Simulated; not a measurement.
# IrBa, PBE with spin-orbit coupling: a self-consistent calculation at fixed positions

Program: an electronic-structure code (development build), plane waves with its own PAW datasets. The cell is a known structure type with other elements put in, at an estimated volume. It was generated, and needn't be a real material.

## Input

Lengths are in Å, energies in eV and positions fractional. Keys for the starting density, mixing and convergence are left out.

```yaml
crystal:
  lattice:
    - [0.0, 2.93506876, 2.93506876]
    - [2.93506876, 0.0, 2.93506876]
    - [2.93506876, 2.93506876, 0.0]
  atoms:
    - { symbol: Ir, position: [0.0, 0.0, 0.0], spin: 1, spin_axis: [0.70711, 0.70711, 0.0] }
    - { symbol: Ba, position: [0.5, 0.5, 0.5] }
kpoints:
  mp_grid: { grid: [5, 5, 5], shift: [0.0, 0.0, 0.0] }
magnetization:
  noncollinear: true
  spin_orbit: true
scf:
  occupations: { method: fermi_dirac, width: 0.0952 }
hamiltonian:
  pseudopotentials: { kind: paw_fr }
  xc: pbe
basis:
  ecutwfc: 420
```

## Result

- Free energy: -17919.7116 eV per cell, -8959.8558 eV per atom (its zero depends on the PAW datasets)
- Energy extrapolated to zero smearing: -17919.6654 eV per cell
- Valence electrons: 27
- k-points at the start of the run: 27
- Spin: spinor wavefunctions, with every site's spin moment under 0.01 μB

Electrons near each atom are the smooth valence density's integral over a sphere (radii in Å: Ir 1.40, Ba 1.40). The spheres may overlap, only waves up to 11 Å⁻¹ are summed, and the values aren't ionic charges.

| Atom | Electrons |
|---|---|
| Ir 1 | 15.96 |
| Ba 2 | 7.61 |

Long-wave Fourier components of the smooth valence density, as its integral over the cell times exp(-iG·r), in electrons:

| h k l | d, Å | Re | Im |
|---|---|---|---|
| 0 0 1 | 3.389 | 6.95 | 0.00 |
| 0 1 0 | 3.389 | 6.95 | 0.00 |
| 1 0 0 | 3.389 | 6.95 | 0.00 |
| 1 1 1 | 3.389 | 6.95 | 0.00 |
| 0 1 1 | 2.935 | 13.1 | 0.00 |
| 1 0 1 | 2.935 | 13.1 | 0.00 |
| 1 1 0 | 2.935 | 13.1 | 0.00 |
| 0 1 -1 | 2.075 | 7.23 | 0.00 |
| 1 0 -1 | 2.075 | 7.23 | 0.00 |
| 1 1 2 | 2.075 | 7.23 | 0.00 |
| 1 2 1 | 2.075 | 7.23 | 0.00 |
| 1 -1 0 | 2.075 | 7.23 | 0.00 |
| 2 1 1 | 2.075 | 7.23 | 0.00 |
| 0 1 2 | 1.770 | 4.09 | 0.00 |

This state isn't known to be the ground state.
